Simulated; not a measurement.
# Br4P6Ti2, r2SCAN: a self-consistent calculation at fixed positions

Program: an electronic-structure code (development build), plane waves with its own PAW datasets. The cell is a known structure type with other elements put in, at an estimated volume. It was generated, and needn't be a real material.

## Input

Lengths are in Å, energies in eV and positions fractional. Keys for the starting density, mixing and convergence are left out.

```yaml
crystal:
  lattice:
    - [4.062097, 4.570551, 0.0]
    - [4.062097, -4.570551, 0.0]
    - [1.354971, 0.0, -7.455902]
  atoms:
    - { symbol: Br, position: [0.147, 0.853, 0.0] }
    - { symbol: Br, position: [0.853, 0.147, 0.5] }
    - { symbol: Br, position: [0.651, 0.357, 0.92] }
    - { symbol: Br, position: [0.357, 0.651, 0.42] }
    - { symbol: P, position: [0.168, 0.092, 0.685] }
    - { symbol: P, position: [0.092, 0.168, 0.185] }
    - { symbol: P, position: [0.042, 0.458, 0.995] }
    - { symbol: P, position: [0.458, 0.042, 0.495] }
    - { symbol: P, position: [0.418, 0.338, 0.21] }
    - { symbol: P, position: [0.338, 0.418, 0.71] }
    - { symbol: Ti, position: [0.623, 0.875, 0.93] }
    - { symbol: Ti, position: [0.875, 0.623, 0.43] }
kpoints:
  mp_grid: { grid: [3, 3, 3], shift: [0.0, 0.0, 0.0] }
magnetization:
  spin_polarized: false
scf:
  occupations: { method: gaussian, width: 0.0389 }
  lower_state_search: "off"
hamiltonian:
  pseudopotentials: { kind: paw }
  xc: r2scan
basis:
  ecutwfc: 500
```

## Result

- Free energy: -20722.9393 eV per cell, -1726.9116 eV per atom (its zero depends on the PAW datasets)
- Energy extrapolated to zero smearing: -20722.9317 eV per cell
- Valence electrons: 82
- k-points at the start of the run: 10
- Spin: not polarised

Electrons near each atom are the smooth valence density's integral over a sphere (radii in Å: Br 1.40, P 1.39, Ti 1.40). The spheres may overlap, only waves up to 11 Å⁻¹ are summed, and the values aren't ionic charges.

| Atom | Electrons |
|---|---|
| Br 1 | 6.21 |
| Br 2 | 6.21 |
| Br 3 | 6.18 |
| Br 4 | 6.18 |
| P 5 | 4.68 |
| P 6 | 4.68 |
| P 7 | 4.45 |
| P 8 | 4.45 |
| P 9 | 4.47 |
| P 10 | 4.47 |
| Ti 11 | 10.34 |
| Ti 12 | 10.34 |

Long-wave Fourier components of the smooth valence density, as its integral over the cell times exp(-iG·r), in electrons:

| h k l | d, Å | Re | Im |
|---|---|---|---|
| 0 1 0 | 6.017 | -0.36 | 1.80 |
| 1 0 0 | 6.017 | -0.36 | 1.80 |
| 0 1 1 | 5.025 | 6.96 | 5.82 |
| 1 0 1 | 5.025 | -6.96 | -5.82 |
| 1 -1 0 | 4.571 | 0.32 | 0.00 |
| 0 1 -1 | 4.402 | 3.90 | -4.84 |
| 1 0 -1 | 4.402 | -3.90 | 4.84 |
| 1 1 0 | 3.997 | -6.36 | -0.70 |
| 1 -1 1 | 3.897 | -3.84 | 3.75 |
| 1 -1 -1 | 3.897 | 3.84 | 3.75 |
| 0 0 2 | 3.728 | 19.3 | 13.4 |
| 0 1 2 | 3.379 | -9.51 | 6.35 |
| 1 0 2 | 3.379 | -9.51 | 6.35 |
| 0 2 0 | 3.009 | -0.05 | 0.04 |

This state isn't known to be the ground state.
